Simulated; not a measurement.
# Tm2Ge2O7, PBE: a self-consistent calculation at fixed positions

Program: an electronic-structure code (development build), plane waves with its own PAW datasets. The cell is a known structure type with other elements put in, then strained and with its atoms displaced. It was generated, and needn't be a real material.

## Input

Lengths are in Å, energies in eV and positions fractional. Keys for the starting density, mixing and convergence are left out.

```yaml
crystal:
  lattice:
    - [3.45328, 4.502562, 0.011726]
    - [3.446075, -4.497044, -0.019105]
    - [0.97429, -0.015131, -4.652636]
  atoms:
    - { symbol: Tm, position: [0.679678, 0.296674, 0.520273] }
    - { symbol: Tm, position: [0.305426, 0.684034, 0.497803] }
    - { symbol: Ge, position: [0.215702, 0.228381, 0.096268] }
    - { symbol: Ge, position: [0.782899, 0.786274, 0.894731] }
    - { symbol: O, position: [0.385826, 0.381855, 0.791151] }
    - { symbol: O, position: [0.606894, 0.622477, 0.23223] }
    - { symbol: O, position: [0.995212, 0.995886, 0.994516] }
    - { symbol: O, position: [0.381304, 0.076737, 0.280324] }
    - { symbol: O, position: [0.929955, 0.631147, 0.724215] }
    - { symbol: O, position: [0.605601, 0.932751, 0.726206] }
    - { symbol: O, position: [0.082233, 0.402188, 0.261261] }
kpoints:
  mp_grid: { grid: [4, 4, 4], shift: [0.0, 0.5, 0.0] }
magnetization:
  spin_polarized: false
scf:
  occupations: { method: fermi_dirac }
  lower_state_search: "off"
hamiltonian:
  pseudopotentials: { kind: paw }
  xc: pbe
basis:
  ecutwfc: 420
```

## Result

- Free energy: -38390.3112 eV per cell, -3490.0283 eV per atom (its zero depends on the PAW datasets)
- Energy extrapolated to zero smearing: -38389.8267 eV per cell
- Valence electrons: 116
- k-points at the start of the run: 32
- Spin: not polarised

Electrons near each atom are the smooth valence density's integral over a sphere (radii in Å: Tm 1.40, Ge 1.40, O 0.95). The spheres may overlap, only waves up to 11 Å⁻¹ are summed, and the values aren't ionic charges.

| Atom | Electrons |
|---|---|
| Tm 1 | 20.97 |
| Tm 2 | 20.99 |
| Ge 3 | 16.28 |
| Ge 4 | 16.31 |
| O 5 | 5.92 |
| O 6 | 5.78 |
| O 7 | 6.00 |
| O 8 | 5.84 |
| O 9 | 5.93 |
| O 10 | 5.88 |
| O 11 | 5.89 |

Long-wave Fourier components of the smooth valence density, as its integral over the cell times exp(-iG·r), in electrons:

| h k l | d, Å | Re | Im |
|---|---|---|---|
| 1 0 0 | 5.408 | -11.8 | -1.47 |
| 0 1 0 | 5.393 | -10.2 | -0.17 |
| 0 0 1 | 4.652 | -15.0 | 2.66 |
| 1 -1 0 | 4.500 | 3.03 | 1.33 |
| 0 1 1 | 3.859 | 4.17 | 0.70 |
| 1 0 1 | 3.846 | 1.73 | -0.47 |
| 1 1 0 | 3.376 | 1.71 | 5.91 |
| 1 0 -1 | 3.276 | 37.7 | 0.59 |
| 0 1 -1 | 3.261 | 30.2 | -1.59 |
| 1 -1 -1 | 3.245 | 44.5 | 1.97 |
| 1 -1 1 | 3.223 | 49.7 | 0.23 |
| 1 1 1 | 3.047 | -56.2 | -0.22 |
| 2 -1 0 | 2.744 | 27.2 | 0.56 |
| 1 -2 0 | 2.738 | 25.1 | -2.53 |

This state isn't known to be the ground state.
